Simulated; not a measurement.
# Br2N2Ti2, HSE06: a self-consistent calculation at fixed positions

Program: an electronic-structure code (development build), plane waves with its own PAW datasets. The cell is a known structure type with other elements put in, at an estimated volume. It was generated, and needn't be a real material.

## Input

Lengths are in Å, energies in eV and positions fractional. Keys for the starting density, mixing and convergence are left out.

```yaml
crystal:
  lattice:
    - [4.069367, 0.0, 0.0]
    - [0.0, 3.367538, 0.0]
    - [0.0, 0.0, 8.065347]
  atoms:
    - { symbol: Br, position: [0.0, 0.0, 0.33] }
    - { symbol: Br, position: [0.5, 0.5, 0.67] }
    - { symbol: "N", position: [0.0, 0.0, 0.95] }
    - { symbol: "N", position: [0.5, 0.5, 0.05] }
    - { symbol: Ti, position: [0.0, 0.5, 0.1] }
    - { symbol: Ti, position: [0.5, 0.0, 0.9] }
kpoints:
  mp_grid: { grid: [3, 3, 1], shift: [0, 0, 0] }
magnetization:
  spin_polarized: false
scf:
  occupations: { method: fermi_dirac }
hamiltonian:
  pseudopotentials: { kind: paw }
  xc: hse06
basis:
  ecutwfc: 420
```

## Result

The hybrid ran on the mesh above. Its free energy and density were then corrected to a 5×5×3 mesh, by adding the change that a PBE run showed between the two meshes.

- Free energy: -11344.3668 eV per cell, -1890.7278 eV per atom (its zero depends on the PAW datasets)
- Valence electrons: 48
- k-points at the start of the run: 4
- Spin: not polarised

Electrons near each atom are the smooth valence density's integral over a sphere (radii in Å: Br 1.40, N 1.02, Ti 1.40). The spheres may overlap, only waves up to 11 Å⁻¹ are summed, and the values aren't ionic charges.

| Atom | Electrons |
|---|---|
| Br 1 | 6.19 |
| Br 2 | 6.19 |
| N 3 | 4.94 |
| N 4 | 4.94 |
| Ti 5 | 11.26 |
| Ti 6 | 11.26 |

Long-wave Fourier components of the smooth valence density, as its integral over the cell times exp(-iG·r), in electrons:

| h k l | d, Å | Re | Im |
|---|---|---|---|
| 0 0 1 | 8.065 | 20.8 | 0.00 |
| 0 0 2 | 4.033 | 7.43 | 0.00 |
| 1 0 1 | 3.633 | 0.00 | -13.7 |
| 1 0 -1 | 3.633 | 0.00 | 13.7 |
| 0 1 1 | 3.107 | 0.00 | 5.35 |
| 0 1 -1 | 3.107 | 0.00 | -5.35 |
| 1 0 2 | 2.864 | 0.00 | -4.82 |
| 1 0 -2 | 2.864 | 0.00 | 4.82 |
| 0 0 3 | 2.688 | 4.30 | 0.00 |
| 1 1 0 | 2.594 | -2.33 | 0.00 |
| 1 -1 0 | 2.594 | -2.33 | 0.00 |
| 0 1 2 | 2.585 | 0.00 | 18.9 |
| 0 1 -2 | 2.585 | 0.00 | -18.9 |
| 1 1 1 | 2.470 | -5.98 | 0.00 |

This state isn't known to be the ground state.
